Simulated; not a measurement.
# BiAgCs2Br6, LDA: a self-consistent calculation at fixed positions

Program: an electronic-structure code (development build), plane waves with its own PAW datasets. The cell is strained, with displaced atoms. It was generated, and needn't be a real material.

## Input

Lengths are in Å, energies in eV and positions fractional. Keys for the starting density, mixing and convergence are left out.

```yaml
crystal:
  lattice:
    - [-0.021872, 5.776764, 5.634328]
    - [5.490214, 0.054368, 5.558087]
    - [5.619446, 5.829756, -0.074864]
  atoms:
    - { symbol: Bi, position: [0.003783, 0.009874, 0.973205] }
    - { symbol: Ag, position: [0.503329, 0.527961, 0.499554] }
    - { symbol: Cs, position: [0.25679, 0.222538, 0.281898] }
    - { symbol: Cs, position: [0.697919, 0.759973, 0.78563] }
    - { symbol: Br, position: [0.213959, 0.718196, 0.297835] }
    - { symbol: Br, position: [0.204175, 0.773122, 0.742408] }
    - { symbol: Br, position: [0.728223, 0.227524, 0.776174] }
    - { symbol: Br, position: [0.708378, 0.236561, 0.264584] }
    - { symbol: Br, position: [0.294808, 0.217461, 0.716624] }
    - { symbol: Br, position: [0.780834, 0.693103, 0.226345] }
kpoints:
  mp_grid: { grid: [3, 3, 3], shift: [0.5, 0.5, 0.0] }
magnetization:
  spin_polarized: false
scf:
  occupations: { method: gaussian, width: 0.0144 }
  lower_state_search: "off"
hamiltonian:
  pseudopotentials: { kind: paw }
  xc: lda
basis:
  ecutwfc: 420
```

## Result

- Free energy: -46727.1978 eV per cell, -4672.7198 eV per atom (its zero depends on the PAW datasets)
- Energy extrapolated to zero smearing: -46727.1978 eV per cell
- Valence electrons: 94
- k-points at the start of the run: 14
- Spin: not polarised

Electrons near each atom are the smooth valence density's integral over a sphere (radii in Å: Bi 1.40, Ag 1.40, Cs 1.40, Br 1.40). The spheres may overlap, only waves up to 11 Å⁻¹ are summed, and the values aren't ionic charges.

| Atom | Electrons |
|---|---|
| Bi 1 | 12.65 |
| Ag 2 | 17.91 |
| Cs 3 | 6.66 |
| Cs 4 | 6.66 |
| Br 5 | 6.01 |
| Br 6 | 6.11 |
| Br 7 | 6.05 |
| Br 8 | 6.03 |
| Br 9 | 6.04 |
| Br 10 | 6.06 |

Long-wave Fourier components of the smooth valence density, as its integral over the cell times exp(-iG·r), in electrons:

| h k l | d, Å | Re | Im |
|---|---|---|---|
| 0 0 1 | 6.632 | -6.59 | 1.98 |
| 1 0 0 | 6.550 | -6.91 | 0.01 |
| 1 1 1 | 6.512 | -4.13 | 4.10 |
| 0 1 0 | 6.430 | -2.64 | 2.00 |
| 1 0 1 | 5.775 | 26.9 | 5.02 |
| 1 1 0 | 5.632 | 26.0 | -0.75 |
| 0 1 1 | 5.564 | 25.7 | 5.11 |
| 1 1 2 | 4.045 | 24.3 | 0.13 |
| 2 1 1 | 4.033 | 24.3 | 0.21 |
| 0 1 -1 | 4.031 | 25.3 | -6.85 |
| 1 0 -1 | 4.013 | 24.9 | 5.33 |
| 1 -1 0 | 3.969 | 24.0 | -3.41 |
| 1 2 1 | 3.906 | 25.2 | -7.99 |
| 1 0 2 | 3.489 | -4.63 | 2.23 |

This state isn't known to be the ground state.
